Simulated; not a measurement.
# Zn2Ca4N2, r2SCAN: a self-consistent calculation at fixed positions

Program: an electronic-structure code (development build), plane waves with its own PAW datasets. The cell is a known structure type with other elements put in, at an estimated volume. It was generated, and needn't be a real material.

## Input

Lengths are in Å, energies in eV and positions fractional. Keys for the starting density, mixing and convergence are left out.

```yaml
crystal:
  lattice:
    - [3.380149, 0.0, 0.0]
    - [1.690074, -9.667684, 0.0]
    - [0.0, 0.0, -4.755368]
  atoms:
    - { symbol: Zn, position: [0.03863, 0.92274, 0.75] }
    - { symbol: Zn, position: [0.96137, 0.07726, 0.25] }
    - { symbol: Ca, position: [0.21876, 0.56248, 0.75] }
    - { symbol: Ca, position: [0.78124, 0.43752, 0.25] }
    - { symbol: "N", position: [0.80094, 0.39812, 0.75] }
    - { symbol: "N", position: [0.19906, 0.60188, 0.25] }
    - { symbol: Ca, position: [0.37994, 0.24012, 0.75] }
    - { symbol: Ca, position: [0.62006, 0.75988, 0.25] }
kpoints:
  mp_grid: { grid: [5, 2, 4], shift: [0.5, 0.0, 0.0] }
magnetization:
  spin_polarized: false
scf:
  occupations: { method: fermi_dirac }
  lower_state_search: "off"
hamiltonian:
  pseudopotentials: { kind: paw }
  xc: r2scan
basis:
  ecutwfc: 500
```

## Result

- Free energy: -14712.5462 eV per cell, -1839.0683 eV per atom (its zero depends on the PAW datasets)
- Energy extrapolated to zero smearing: -14712.4935 eV per cell
- Valence electrons: 74
- k-points at the start of the run: 18
- Spin: not polarised

Electrons near each atom are the smooth valence density's integral over a sphere (radii in Å: Zn 1.40, Ca 1.40, N 1.02). The spheres may overlap, only waves up to 11 Å⁻¹ are summed, and the values aren't ionic charges.

| Atom | Electrons |
|---|---|
| Zn 1 | 11.03 |
| Zn 2 | 11.03 |
| Ca 3 | 8.80 |
| Ca 4 | 8.80 |
| N 5 | 4.90 |
| N 6 | 4.90 |
| Ca 7 | 8.64 |
| Ca 8 | 8.64 |

Long-wave Fourier components of the smooth valence density, as its integral over the cell times exp(-iG·r), in electrons:

| h k l | d, Å | Re | Im |
|---|---|---|---|
| 0 1 0 | 9.668 | -3.56 | 0.00 |
| 0 2 0 | 4.834 | 10.0 | 0.00 |
| 0 1 1 | 4.267 | 4.95 | 0.00 |
| 0 1 -1 | 4.267 | -4.95 | 0.00 |
| 0 2 1 | 3.390 | -12.3 | 0.00 |
| 0 2 -1 | 3.390 | 12.3 | 0.00 |
| 1 0 0 | 3.330 | 13.4 | 0.00 |
| 1 1 0 | 3.330 | 13.4 | 0.00 |
| 0 3 0 | 3.223 | -2.34 | 0.00 |
| 1 -1 0 | 2.994 | 7.33 | 0.00 |
| 1 2 0 | 2.994 | 7.33 | 0.00 |
| 1 0 1 | 2.728 | 15.0 | 0.00 |
| 1 0 -1 | 2.728 | -15.0 | 0.00 |
| 1 1 1 | 2.728 | -15.0 | 0.00 |

This state isn't known to be the ground state.
